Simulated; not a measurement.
# Cu4S8, PBE: a self-consistent calculation at fixed positions

Program: an electronic-structure code (development build), plane waves with its own PAW datasets. The cell is strained, with displaced atoms. It was generated, and needn't be a real material.

## Input

Lengths are in Å, energies in eV and positions fractional. Keys for the starting density, mixing and convergence are left out.

```yaml
crystal:
  lattice:
    - [5.323061, -0.141226, 0.045038]
    - [-0.141226, 5.892615, -0.063178]
    - [0.045038, -0.063178, 5.821526]
  atoms:
    - { symbol: Cu, position: [0.989077, 0.001081, 0.003326] }
    - { symbol: Cu, position: [0.502871, 0.010467, 0.510742] }
    - { symbol: Cu, position: [0.497063, 0.493616, 0.993461] }
    - { symbol: Cu, position: [0.007002, 0.509311, 0.511686] }
    - { symbol: S, position: [0.395608, 0.398721, 0.405854] }
    - { symbol: S, position: [0.101392, 0.595146, 0.906288] }
    - { symbol: S, position: [0.900464, 0.106257, 0.603496] }
    - { symbol: S, position: [0.599699, 0.897479, 0.101224] }
    - { symbol: S, position: [0.599566, 0.598184, 0.593444] }
    - { symbol: S, position: [0.888442, 0.396536, 0.10244] }
    - { symbol: S, position: [0.099431, 0.898536, 0.380088] }
    - { symbol: S, position: [0.392806, 0.096966, 0.898692] }
kpoints:
  mp_grid: { grid: [4, 3, 3], shift: [0.0, 0.0, 0.5] }
magnetization:
  spin_polarized: false
scf:
  occupations: { method: gaussian, width: 0.2541 }
  lower_state_search: "off"
hamiltonian:
  pseudopotentials: { kind: paw }
  xc: pbe
basis:
  ecutwfc: 420
```

## Result

- Free energy: -33717.4853 eV per cell, -2809.7904 eV per atom (its zero depends on the PAW datasets)
- Energy extrapolated to zero smearing: -33717.3966 eV per cell
- Valence electrons: 124
- k-points at the start of the run: 19
- Spin: not polarised

Electrons near each atom are the smooth valence density's integral over a sphere (radii in Å: Cu 1.40, S 1.32). The spheres may overlap, only waves up to 11 Å⁻¹ are summed, and the values aren't ionic charges.

| Atom | Electrons |
|---|---|
| Cu 1 | 18.88 |
| Cu 2 | 18.77 |
| Cu 3 | 18.77 |
| Cu 4 | 18.79 |
| S 5 | 5.71 |
| S 6 | 5.64 |
| S 7 | 5.51 |
| S 8 | 5.54 |
| S 9 | 5.71 |
| S 10 | 5.62 |
| S 11 | 5.49 |
| S 12 | 5.54 |

Long-wave Fourier components of the smooth valence density, as its integral over the cell times exp(-iG·r), in electrons:

| h k l | d, Å | Re | Im |
|---|---|---|---|
| 0 1 0 | 5.886 | -0.16 | -1.21 |
| 0 0 1 | 5.820 | 0.31 | 2.22 |
| 1 0 0 | 5.318 | -0.08 | 0.38 |
| 0 1 -1 | 4.183 | -0.14 | 0.94 |
| 0 1 1 | 4.096 | 1.05 | -1.63 |
| 1 -1 0 | 4.048 | -0.03 | -0.11 |
| 1 0 1 | 3.956 | 0.49 | -0.04 |
| 1 0 -1 | 3.896 | 0.23 | 2.25 |
| 1 1 0 | 3.851 | 0.26 | 4.44 |
| 1 -1 1 | 3.365 | 47.8 | -0.33 |
| 1 -1 -1 | 3.283 | 48.2 | 3.28 |
| 1 1 -1 | 3.215 | 48.2 | 0.99 |
| 1 1 1 | 3.208 | 47.8 | -3.20 |
| 0 2 0 | 2.943 | 63.4 | -2.49 |

This state isn't known to be the ground state.
